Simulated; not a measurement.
# Os2Br6, r2SCAN: a self-consistent calculation at fixed positions

Program: an electronic-structure code (development build), plane waves with its own PAW datasets. The cell is a known structure type with other elements put in, at an estimated volume. It was generated, and needn't be a real material.

## Input

Lengths are in Å, energies in eV and positions fractional. Keys for the starting density, mixing and convergence are left out.

```yaml
crystal:
  lattice:
    - [6.448231, 0.0, 0.0]
    - [-3.224115, 5.584332, 0.0]
    - [0.0, 0.0, 5.823535]
  atoms:
    - { symbol: Os, position: [0.0, 0.0, 0.0] }
    - { symbol: Os, position: [0.0, 0.0, 0.5] }
    - { symbol: Br, position: [0.3107, 0.3107, 0.25] }
    - { symbol: Br, position: [0.0, 0.3107, 0.75] }
    - { symbol: Br, position: [0.6893, 0.0, 0.25] }
    - { symbol: Br, position: [0.6893, 0.6893, 0.75] }
    - { symbol: Br, position: [0.0, 0.6893, 0.25] }
    - { symbol: Br, position: [0.3107, 0.0, 0.75] }
kpoints:
  mp_grid: { grid: [3, 3, 3], shift: [0.0, 0.0, 0.0] }
magnetization:
  spin_polarized: false
scf:
  occupations: { method: gaussian, width: 0.185 }
  lower_state_search: "off"
hamiltonian:
  pseudopotentials: { kind: paw }
  xc: r2scan
basis:
  ecutwfc: 500
```

## Result

- Free energy: -39553.6956 eV per cell, -4944.2119 eV per atom (its zero depends on the PAW datasets)
- Energy extrapolated to zero smearing: -39553.6567 eV per cell
- Valence electrons: 74
- k-points at the start of the run: 6
- Spin: not polarised

Electrons near each atom are the smooth valence density's integral over a sphere (radii in Å: Os 1.40, Br 1.40). The spheres may overlap, only waves up to 11 Å⁻¹ are summed, and the values aren't ionic charges.

| Atom | Electrons |
|---|---|
| Os 1 | 14.98 |
| Os 2 | 14.98 |
| Br 3 | 6.21 |
| Br 4 | 6.21 |
| Br 5 | 6.21 |
| Br 6 | 6.21 |
| Br 7 | 6.21 |
| Br 8 | 6.21 |

Long-wave Fourier components of the smooth valence density, as its integral over the cell times exp(-iG·r), in electrons:

| h k l | d, Å | Re | Im |
|---|---|---|---|
| 1 0 0 | 5.584 | 29.3 | 0.00 |
| 1 -1 0 | 5.584 | 29.3 | 0.00 |
| 0 1 0 | 5.584 | 29.3 | 0.00 |
| 2 -1 0 | 3.224 | 10.1 | 0.00 |
| 1 1 0 | 3.224 | 10.1 | 0.00 |
| 1 -2 0 | 3.224 | 10.1 | 0.00 |
| 0 0 2 | 2.912 | 1.38 | 0.00 |
| 1 1 1 | 2.821 | 12.6 | 0.00 |
| 1 1 -1 | 2.821 | -12.6 | 0.00 |
| 2 -1 1 | 2.821 | -12.6 | 0.00 |
| 2 -1 -1 | 2.821 | 12.6 | 0.00 |
| 1 -2 1 | 2.821 | 12.6 | 0.00 |
| 1 -2 -1 | 2.821 | -12.6 | 0.00 |
| 2 0 0 | 2.792 | 14.1 | 0.00 |

This state isn't known to be the ground state.
